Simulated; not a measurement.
# W2Cd2F8, r2SCAN: a self-consistent calculation at fixed positions

Program: an electronic-structure code (development build), plane waves with its own PAW datasets. The cell is a slab in vacuum. It was generated, and needn't be a real material.

## Input

Lengths are in Å, energies in eV and positions fractional. Keys for the starting density, mixing and convergence are left out.

```yaml
crystal:
  lattice:
    - [5.318077, 0.0, 0.0]
    - [-0.000414, 6.201662, 0.0]
    - [0.0, 0.0, 22.05583127]
  atoms:
    - { symbol: W, position: [0.960401, 0.179555, 0.43885764] }
    - { symbol: W, position: [0.967962, 0.835215, 0.56348799] }
    - { symbol: Cd, position: [0.482447, 0.665733, 0.44349282] }
    - { symbol: Cd, position: [0.450473, 0.30736, 0.57102587] }
    - { symbol: F, position: [0.188693, 0.063188, 0.61461439] }
    - { symbol: F, position: [0.735134, 0.061329, 0.52647888] }
    - { symbol: F, position: [0.793695, 0.864897, 0.38538561] }
    - { symbol: F, position: [0.178814, 0.845954, 0.48423103] }
    - { symbol: F, position: [0.220872, 0.337687, 0.4676803] }
    - { symbol: F, position: [0.750217, 0.376178, 0.41684018] }
    - { symbol: F, position: [0.721793, 0.627024, 0.53499589] }
    - { symbol: F, position: [0.200717, 0.637602, 0.59659387] }
kpoints:
  mp_grid: { grid: [4, 3, 1], shift: [0.0, 0.5, 0.0] }
magnetization:
  spin_polarized: false
scf:
  occupations: { method: fermi_dirac }
  lower_state_search: "off"
hamiltonian:
  pseudopotentials: { kind: paw }
  xc: r2scan
efield:
  axis: 3
  dipole_correction: true
basis:
  ecutwfc: 500
```

## Result

- Free energy: -43800.6081 eV per cell, -3650.0507 eV per atom (its zero depends on the PAW datasets)
- Energy extrapolated to zero smearing: -43800.4264 eV per cell
- Valence electrons: 124
- k-points at the start of the run: 7
- Spin: not polarised

Electrons near each atom are the smooth valence density's integral over a sphere (radii in Å: W 1.40, Cd 1.40, F 0.96). The spheres may overlap, only waves up to 11 Å⁻¹ are summed, and the values aren't ionic charges.

| Atom | Electrons |
|---|---|
| W 1 | 12.99 |
| W 2 | 12.58 |
| Cd 3 | 18.55 |
| Cd 4 | 18.55 |
| F 5 | 6.69 |
| F 6 | 6.73 |
| F 7 | 6.63 |
| F 8 | 6.73 |
| F 9 | 6.80 |
| F 10 | 6.87 |
| F 11 | 6.75 |
| F 12 | 6.76 |

Long-wave Fourier components of the smooth valence density, as its integral over the cell times exp(-iG·r), in electrons:

| h k l | d, Å | Re | Im |
|---|---|---|---|
| 0 0 1 | 22.056 | -112 | 2.91 |
| 0 0 2 | 11.028 | 78.6 | -4.34 |
| 0 0 3 | 7.352 | -36.5 | 3.45 |
| 0 1 0 | 6.202 | -0.92 | 3.12 |
| 0 1 1 | 5.970 | 5.34 | -0.77 |
| 0 1 -1 | 5.970 | -1.70 | -4.98 |
| 0 0 4 | 5.514 | -2.05 | -0.43 |
| 0 1 2 | 5.405 | -8.97 | -1.49 |
| 0 1 -2 | 5.405 | 1.77 | 6.34 |
| 1 0 0 | 5.318 | -3.76 | -1.20 |
| 1 0 1 | 5.170 | 16.6 | 0.52 |
| 1 0 -1 | 5.170 | -8.23 | 1.12 |
| 1 0 2 | 4.790 | -22.9 | 0.68 |
| 1 0 -2 | 4.790 | 13.2 | -0.48 |

This state isn't known to be the ground state.
